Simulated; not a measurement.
# Na2N4P2, a composed functional: a self-consistent calculation at fixed positions

Program: an electronic-structure code (development build), plane waves with its own PAW datasets. The cell is a known structure type with other elements put in, at an estimated volume, with no exact symmetry. It was generated, and needn't be a real material.

## Input

Lengths are in Å, energies in eV and positions fractional. Keys for the starting density, mixing and convergence are left out.

```yaml
crystal:
  lattice:
    - [-2.43136561, 2.40967823, 3.40370398]
    - [2.40077458, -2.40387463, 3.37776403]
    - [2.43490924, 2.40741827, -3.39956756]
  atoms:
    - { symbol: Na, position: [0.501039, 0.514369, 0.003415] }
    - { symbol: Na, position: [0.23982, 0.745138, 0.483466] }
    - { symbol: "N", position: [0.374004, 0.252498, 0.373009] }
    - { symbol: "N", position: [0.7538, 0.132321, 0.137004] }
    - { symbol: "N", position: [0.883353, 0.004094, 0.637189] }
    - { symbol: "N", position: [0.997395, 0.612473, 0.883115] }
    - { symbol: P, position: [0.012888, 0.020417, 0.026652] }
    - { symbol: P, position: [0.745842, 0.245659, 0.48916] }
kpoints:
  mp_grid: { grid: [5, 5, 5], shift: [0.5, 0.5, 0.5] }
magnetization:
  spin_polarized: false
scf:
  occupations: { method: fermi_dirac }
  lower_state_search: "off"
hamiltonian:
  pseudopotentials: { kind: paw }
  xc: { exchange: r2scan, correlation: pbesol }
basis:
  ecutwfc: 500
```

## Result

- Free energy: -6054.0650 eV per cell, -756.7581 eV per atom (its zero depends on the PAW datasets)
- Energy extrapolated to zero smearing: -6054.0650 eV per cell
- Valence electrons: 48
- k-points at the start of the run: 63
- Spin: not polarised

Electrons near each atom are the smooth valence density's integral over a sphere (radii in Å: Na 1.40, N 1.02, P 1.39). The spheres may overlap, only waves up to 11 Å⁻¹ are summed, and the values aren't ionic charges.

| Atom | Electrons |
|---|---|
| Na 1 | 8.58 |
| Na 2 | 8.62 |
| N 3 | 5.64 |
| N 4 | 5.62 |
| N 5 | 5.49 |
| N 6 | 5.45 |
| P 7 | 8.26 |
| P 8 | 8.51 |

Long-wave Fourier components of the smooth valence density, as the integral over the cell of the density times exp(-iG·r), in electrons:

| h k l | d, Å | Re | Im |
|---|---|---|---|
| 1 0 -1 | 3.954 | -0.37 | 0.79 |
| 1 0 0 | 3.930 | -0.01 | -0.97 |
| 0 1 -1 | 3.924 | -1.51 | -0.27 |
| 0 1 0 | 3.920 | -1.35 | 0.63 |
| 0 0 1 | 3.415 | 0.19 | -1.51 |
| 1 -1 0 | 3.410 | -0.12 | 0.55 |
| 1 1 -1 | 3.391 | -0.71 | -0.56 |
| 1 -1 -1 | 2.418 | 7.93 | 0.11 |
| 2 0 -1 | 2.414 | 13.8 | -8.10 |
| 1 1 -2 | 2.412 | 12.9 | 7.29 |
| 1 -1 1 | 2.409 | 7.61 | 1.37 |
| 1 1 0 | 2.400 | 13.6 | 7.58 |
| 0 2 -1 | 2.395 | 14.0 | -10.1 |
| 1 0 -2 | 2.064 | -11.2 | -4.51 |

This state isn't known to be the ground state.
